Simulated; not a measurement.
# PdTe2, a composed functional: a self-consistent calculation at fixed positions

Program: an electronic-structure code (development build), plane waves with its own PAW datasets. The cell matches entry 2004955 of the Crystallography Open Database, at 0.974 times its volume per atom.

## Input

Lengths are in Å, energies in eV and positions fractional. Keys for the starting density, mixing and convergence are left out.

```yaml
crystal:
  lattice:
    - [3.98886823, 0.0, 0.0]
    - [-1.99443411, 3.45446496, 0.0]
    - [0.0, 0.0, 5.06836065]
  atoms:
    - { symbol: Pd, position: [0.0, 0.0, 0.0] }
    - { symbol: Te, position: [0.3333, 0.6667, 0.26628] }
    - { symbol: Te, position: [0.6667, 0.3333, 0.73372] }
kpoints:
  mp_grid: { grid: [5, 5, 4], shift: [0.0, 0.0, 0.0] }
magnetization:
  spin_polarized: false
scf:
  occupations: { method: gaussian, width: 0.1329 }
  lower_state_search: "off"
hamiltonian:
  pseudopotentials: { kind: paw }
  xc: { exchange: { b88: 0.72, slater: 0.28 }, correlation: pbe }
basis:
  ecutwfc: 420
```

## Result

- Free energy: -20808.0970 eV per cell, -6936.0323 eV per atom (its zero depends on the PAW datasets)
- Energy extrapolated to zero smearing: -20808.0918 eV per cell
- Valence electrons: 50
- k-points at the start of the run: 33
- Spin: not polarised

Electrons near each atom are the smooth valence density's integral over a sphere (radii in Å: Pd 1.40, Te 1.40). The spheres may overlap, only waves up to 11 Å⁻¹ are summed, and the values aren't ionic charges.

| Atom | Electrons |
|---|---|
| Pd 1 | 17.50 |
| Te 2 | 14.10 |
| Te 3 | 14.10 |

Long-wave Fourier components of the smooth valence density, as its integral over the cell times exp(-iG·r), in electrons:

| h k l | d, Å | Re | Im |
|---|---|---|---|
| 0 0 1 | 5.068 | 12.6 | 0.00 |
| 0 1 0 | 3.454 | 2.41 | 0.00 |
| 1 0 0 | 3.454 | 2.41 | 0.00 |
| 1 -1 0 | 3.454 | 2.40 | 0.00 |
| 0 1 1 | 2.854 | 27.4 | 0.00 |
| 0 1 -1 | 2.854 | -3.35 | 0.00 |
| 1 0 1 | 2.854 | -3.35 | 0.00 |
| 1 0 -1 | 2.854 | 27.4 | 0.00 |
| 1 -1 1 | 2.854 | 27.4 | 0.00 |
| 1 -1 -1 | 2.854 | -3.34 | 0.00 |
| 0 0 2 | 2.534 | -5.62 | 0.00 |
| 0 1 2 | 2.043 | 11.4 | 0.00 |
| 0 1 -2 | 2.043 | 15.8 | 0.00 |
| 1 0 2 | 2.043 | 15.8 | 0.00 |

This state isn't known to be the ground state.
